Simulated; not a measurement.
# Ni8Sc4, PBE: a self-consistent calculation at fixed positions

Program: an electronic-structure code (development build), plane waves with its own PAW datasets. The cell is a known structure type with other elements put in, then strained and with its atoms displaced. It was generated, and needn't be a real material.

## Input

Lengths are in Å, energies in eV and positions fractional. Keys for the starting density, mixing and convergence are left out.

```yaml
crystal:
  lattice:
    - [4.831971, 0.066418, 0.143546]
    - [-2.358466, 4.404926, -0.03345]
    - [0.233988, 0.072132, 7.99719]
  atoms:
    - { symbol: Ni, position: [0.011928, 0.000564, 0.996277] }
    - { symbol: Ni, position: [0.989689, 0.980795, 0.506212] }
    - { symbol: Sc, position: [0.331903, 0.687034, 0.054504] }
    - { symbol: Sc, position: [0.667014, 0.343905, 0.563422] }
    - { symbol: Sc, position: [0.329823, 0.6789, 0.435335] }
    - { symbol: Sc, position: [0.672413, 0.333897, 0.932401] }
    - { symbol: Ni, position: [0.817277, 0.672458, 0.257697] }
    - { symbol: Ni, position: [0.178116, 0.847486, 0.75099] }
    - { symbol: Ni, position: [0.324352, 0.161209, 0.253716] }
    - { symbol: Ni, position: [0.169191, 0.342061, 0.734663] }
    - { symbol: Ni, position: [0.805423, 0.164886, 0.265073] }
    - { symbol: Ni, position: [0.676045, 0.831299, 0.759002] }
kpoints:
  mp_grid: { grid: [4, 4, 3], shift: [0.5, 0.5, 0.0] }
magnetization:
  spin_polarized: false
scf:
  occupations: { method: fermi_dirac }
  lower_state_search: "off"
hamiltonian:
  pseudopotentials: { kind: paw }
  xc: pbe
basis:
  ecutwfc: 420
```

## Result

- Free energy: -55266.7100 eV per cell, -4605.5592 eV per atom (its zero depends on the PAW datasets)
- Energy extrapolated to zero smearing: -55266.5434 eV per cell
- Valence electrons: 188
- k-points at the start of the run: 24
- Spin: not polarised

Electrons near each atom are the smooth valence density's integral over a sphere (radii in Å: Ni 1.38, Sc 1.40). The spheres may overlap, only waves up to 11 Å⁻¹ are summed, and the values aren't ionic charges.

| Atom | Electrons |
|---|---|
| Ni 1 | 17.79 |
| Ni 2 | 17.84 |
| Sc 3 | 9.58 |
| Sc 4 | 9.61 |
| Sc 5 | 9.62 |
| Sc 6 | 9.56 |
| Ni 7 | 17.80 |
| Ni 8 | 17.89 |
| Ni 9 | 17.80 |
| Ni 10 | 17.80 |
| Ni 11 | 17.81 |
| Ni 12 | 17.85 |

Long-wave Fourier components of the smooth valence density, as the integral over the cell of the density times exp(-iG·r), in electrons:

| h k l | d, Å | Re | Im |
|---|---|---|---|
| 0 0 1 | 7.986 | -3.32 | 1.76 |
| 0 1 0 | 4.436 | 32.9 | 3.36 |
| 1 0 0 | 4.285 | 27.4 | 1.11 |
| 1 -1 0 | 4.193 | 29.6 | -3.66 |
| 0 0 2 | 3.993 | -38.4 | 4.60 |
| 0 1 1 | 3.906 | -13.7 | 0.42 |
| 1 0 1 | 3.874 | 15.9 | 1.40 |
| 0 1 -1 | 3.851 | 16.7 | 1.97 |
| 1 -1 1 | 3.780 | -16.7 | 1.12 |
| 1 0 -1 | 3.685 | -18.9 | -5.18 |
| 1 -1 -1 | 3.648 | 15.0 | -2.57 |
| 1 0 2 | 3.013 | 1.97 | -3.07 |
| 0 1 2 | 2.993 | 1.95 | 4.66 |
| 1 -1 2 | 2.956 | 3.60 | -3.04 |

This state isn't known to be the ground state. Spin polarisation was switched off, and a magnetic state may lie much lower.
